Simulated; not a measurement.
# Sm4Sb4Te4, RPBE: a self-consistent calculation at fixed positions

Program: an electronic-structure code (development build), plane waves with its own PAW datasets. The cell is a known structure type with other elements put in, at an estimated volume. It was generated, and needn't be a real material.

## Input

Lengths are in Å, energies in eV and positions fractional. Keys for the starting density, mixing and convergence are left out.

```yaml
crystal:
  lattice:
    - [7.777156, 0.0, 0.0]
    - [0.0, 4.167384, 0.0]
    - [0.0, 0.0, 10.199733]
  atoms:
    - { symbol: Sm, position: [0.22726, 0.25, 0.34182] }
    - { symbol: Sm, position: [0.27274, 0.75, 0.84182] }
    - { symbol: Sm, position: [0.72726, 0.25, 0.15818] }
    - { symbol: Sm, position: [0.77274, 0.75, 0.65818] }
    - { symbol: Sb, position: [0.09371, 0.25, 0.03897] }
    - { symbol: Sb, position: [0.40629, 0.75, 0.53897] }
    - { symbol: Sb, position: [0.59371, 0.25, 0.46103] }
    - { symbol: Sb, position: [0.90629, 0.75, 0.96103] }
    - { symbol: Te, position: [0.08757, 0.25, 0.6491] }
    - { symbol: Te, position: [0.41243, 0.75, 0.1491] }
    - { symbol: Te, position: [0.58757, 0.25, 0.8509] }
    - { symbol: Te, position: [0.91243, 0.75, 0.3509] }
kpoints:
  mp_grid: { grid: [3, 4, 2], shift: [0.0, 0.0, 0.5] }
magnetization:
  spin_polarized: false
scf:
  occupations: { method: fermi_dirac }
  lower_state_search: "off"
hamiltonian:
  pseudopotentials: { kind: paw }
  xc: rpbe
basis:
  ecutwfc: 420
```

## Result

- Free energy: -86941.4471 eV per cell, -7245.1206 eV per atom (its zero depends on the PAW datasets)
- Energy extrapolated to zero smearing: -86939.8777 eV per cell
- Valence electrons: 188
- k-points at the start of the run: 6
- Spin: not polarised

Electrons near each atom are the smooth valence density's integral over a sphere (radii in Å: Sm 1.40, Sb 1.40, Te 1.40). The spheres may overlap, only waves up to 11 Å⁻¹ are summed, and the values aren't ionic charges.

| Atom | Electrons |
|---|---|
| Sm 1 | 13.71 |
| Sm 2 | 13.71 |
| Sm 3 | 13.71 |
| Sm 4 | 13.71 |
| Sb 5 | 13.32 |
| Sb 6 | 13.32 |
| Sb 7 | 13.32 |
| Sb 8 | 13.32 |
| Te 9 | 14.17 |
| Te 10 | 14.17 |
| Te 11 | 14.17 |
| Te 12 | 14.17 |

Long-wave Fourier components of the smooth valence density, as the integral over the cell of the density times exp(-iG·r), in electrons:

| h k l | d, Å | Re | Im |
|---|---|---|---|
| 1 0 1 | 6.184 | 9.61 | 0.00 |
| 1 0 -1 | 6.184 | 9.61 | 0.00 |
| 0 0 2 | 5.100 | 7.13 | 0.00 |
| 1 0 2 | 4.265 | 5.42 | 0.00 |
| 1 0 -2 | 4.265 | -5.42 | 0.00 |
| 2 0 0 | 3.889 | -3.96 | 0.00 |
| 0 1 1 | 3.858 | -9.41 | 0.00 |
| 0 1 -1 | 3.858 | 9.41 | 0.00 |
| 2 0 1 | 3.634 | 12.7 | 0.00 |
| 2 0 -1 | 3.634 | -12.7 | 0.00 |
| 1 1 1 | 3.456 | 12.8 | 0.00 |
| 1 1 -1 | 3.456 | 12.8 | 0.00 |
| 1 -1 1 | 3.456 | -12.8 | 0.00 |
| 1 -1 -1 | 3.456 | -12.8 | 0.00 |

This state isn't known to be the ground state. Spin polarisation was switched off, and a magnetic state may lie much lower.
